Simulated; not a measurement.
# Co2O6Sr2, r2SCAN: a self-consistent calculation at fixed positions

Program: an electronic-structure code (development build), plane waves with its own PAW datasets. The cell is a known structure type with other elements put in, at an estimated volume. It was generated, and needn't be a real material.

## Input

Lengths are in Å, energies in eV and positions fractional. Keys for the starting density, mixing and convergence are left out.

```yaml
crystal:
  lattice:
    - [0.0, 3.88161904, 3.88161904]
    - [3.88161904, 0.0, 3.88161904]
    - [3.88161904, 3.88161904, 0.0]
  symmetry: { detect: false, time_reversal: true }
  atoms:
    - { symbol: Co, position: [0.0, 0.0, 0.0], spin: 5.0 }
    - { symbol: Co, position: [0.5, 0.5, 0.5], spin: 5.0 }
    - { symbol: O, position: [0.75, 0.25, 0.25] }
    - { symbol: O, position: [0.25, 0.75, 0.75] }
    - { symbol: O, position: [0.25, 0.75, 0.25] }
    - { symbol: O, position: [0.75, 0.25, 0.75] }
    - { symbol: O, position: [0.25, 0.25, 0.75] }
    - { symbol: O, position: [0.75, 0.75, 0.25] }
    - { symbol: Sr, position: [0.25, 0.25, 0.25] }
    - { symbol: Sr, position: [0.75, 0.75, 0.75] }
kpoints:
  mp_grid: { grid: [4, 4, 4], shift: [0.0, 0.0, 0.0] }
magnetization:
  spin_polarized: true
scf:
  occupations: { method: gaussian, width: 0.031 }
hamiltonian:
  pseudopotentials: { kind: paw }
  xc: r2scan
basis:
  ecutwfc: 500
```

## Result

- Free energy: -20788.4898 eV per cell, -2078.8490 eV per atom (its zero depends on the PAW datasets)
- Energy extrapolated to zero smearing: -20788.4892 eV per cell
- Valence electrons: 90
- k-points at the start of the run: 36
- Spin: collinear
- Total spin moment of the cell: about 5.5 μB

Electrons near each atom are the smooth valence density's integral over a sphere (radii in Å: Co 1.39, O 0.95, Sr 1.40). The spheres may overlap, only waves up to 11 Å⁻¹ are summed, and the values aren't ionic charges. The spin moments are the program's own, from other spheres that don't overlap.

| Atom | Electrons | Spin moment, μB |
|---|---|---|
| Co 1 | 17.38 | 2.21 |
| Co 2 | 17.38 | 2.17 |
| O 3 | 5.66 | 0.14 |
| O 4 | 5.66 | 0.14 |
| O 5 | 5.66 | 0.12 |
| O 6 | 5.66 | 0.12 |
| O 7 | 5.66 | 0.12 |
| O 8 | 5.66 | 0.12 |
| Sr 9 | 8.02 | 0.01 |
| Sr 10 | 8.02 | 0.01 |

Long-wave Fourier components of the smooth valence density, as its integral over the cell times exp(-iG·r), in electrons:

| h k l | d, Å | Re | Im |
|---|---|---|---|
| 0 1 1 | 3.882 | 25.6 | 0.00 |
| 1 0 1 | 3.882 | 25.5 | 0.00 |
| 1 1 0 | 3.882 | 25.5 | 0.00 |
| 1 2 1 | 2.745 | 23.2 | 0.00 |
| 2 1 1 | 2.745 | 23.2 | 0.00 |
| 0 1 -1 | 2.745 | 23.2 | 0.00 |
| 1 0 -1 | 2.745 | 23.3 | 0.00 |
| 1 1 2 | 2.745 | 23.2 | 0.00 |
| 1 -1 0 | 2.745 | 23.3 | 0.00 |
| 0 1 2 | 2.341 | 0.04 | 0.00 |
| 0 2 1 | 2.341 | 0.04 | 0.00 |
| 1 0 2 | 2.341 | -0.03 | 0.00 |
| 1 2 0 | 2.341 | -0.03 | 0.00 |
| 1 2 2 | 2.341 | 0.03 | 0.00 |

This state isn't known to be the ground state.
